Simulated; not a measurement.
# Be2K2F7Pb, PBE: a self-consistent calculation at fixed positions

Program: an electronic-structure code (development build), plane waves with its own PAW datasets. The cell is a crystal's, with a point defect. It was generated, and needn't be a real material.

## Input

Lengths are in Å, energies in eV and positions fractional. Keys for the starting density, mixing and convergence are left out.

```yaml
crystal:
  lattice:
    - [5.247924, 0.033472, -0.033911]
    - [-2.594975, 4.553281, 0.013241]
    - [-2.656779, 1.501227, 6.681774]
  atoms:
    - { symbol: Be, position: [0.407341, 0.603172, 0.222508] }
    - { symbol: Be, position: [0.593032, 0.422, 0.77423] }
    - { symbol: K, position: [0.213331, 0.829065, 0.60563] }
    - { symbol: K, position: [0.773028, 0.194249, 0.372752] }
    - { symbol: F, position: [0.313274, 0.642238, 0.978127] }
    - { symbol: F, position: [0.656192, 0.316819, 0.010763] }
    - { symbol: Pb, position: [0.005733, 0.001687, 0.002095] }
    - { symbol: F, position: [0.272555, 0.24948, 0.297214] }
    - { symbol: F, position: [0.736612, 0.732045, 0.288652] }
    - { symbol: F, position: [0.735017, 0.268564, 0.713386] }
    - { symbol: F, position: [0.262336, 0.28691, 0.70794] }
    - { symbol: F, position: [0.709926, 0.7477, 0.712254] }
kpoints:
  mp_grid: { grid: [4, 4, 3], shift: [0.0, 0.0, 0.0] }
magnetization:
  spin_polarized: false
scf:
  occupations: { method: fermi_dirac }
  lower_state_search: "off"
hamiltonian:
  pseudopotentials: { kind: paw }
  xc: pbe
basis:
  ecutwfc: 420
```

## Result

- Free energy: -20837.8207 eV per cell, -1736.4851 eV per atom (its zero depends on the PAW datasets)
- Energy extrapolated to zero smearing: -20837.7669 eV per cell
- Valence electrons: 85
- k-points at the start of the run: 26
- Spin: not polarised

Electrons near each atom are the smooth valence density's integral over a sphere (radii in Å: Be 1.31, K 1.40, F 0.96, Pb 1.40). The spheres may overlap, only waves up to 11 Å⁻¹ are summed, and the values aren't ionic charges.

| Atom | Electrons |
|---|---|
| Be 1 | 4.61 |
| Be 2 | 6.59 |
| K 3 | 7.91 |
| K 4 | 7.91 |
| F 5 | 6.72 |
| F 6 | 6.76 |
| Pb 7 | 11.76 |
| F 8 | 6.77 |
| F 9 | 6.79 |
| F 10 | 6.77 |
| F 11 | 6.80 |
| F 12 | 6.81 |

Long-wave Fourier components of the smooth valence density, as its integral over the cell times exp(-iG·r), in electrons:

| h k l | d, Å | Re | Im |
|---|---|---|---|
| 0 0 1 | 6.666 | 5.86 | 6.16 |
| 0 1 0 | 4.456 | 4.25 | -7.38 |
| 1 0 0 | 4.449 | 0.74 | 5.27 |
| 1 -1 -1 | 4.424 | 3.22 | 6.32 |
| 1 0 -1 | 4.180 | 0.06 | -0.07 |
| 0 1 1 | 4.154 | -2.17 | -1.11 |
| 1 -1 0 | 4.107 | 12.0 | -1.19 |
| 0 1 -1 | 3.375 | 0.89 | 2.38 |
| 1 -1 -2 | 3.373 | -6.67 | -2.81 |
| 1 0 1 | 3.356 | 4.20 | -2.35 |
| 0 0 2 | 3.333 | -5.74 | -1.57 |
| 1 0 -2 | 3.029 | 12.1 | -6.84 |
| 0 1 2 | 3.007 | 10.8 | 3.78 |
| 1 -1 1 | 2.982 | 5.32 | -3.65 |

This state isn't known to be the ground state.
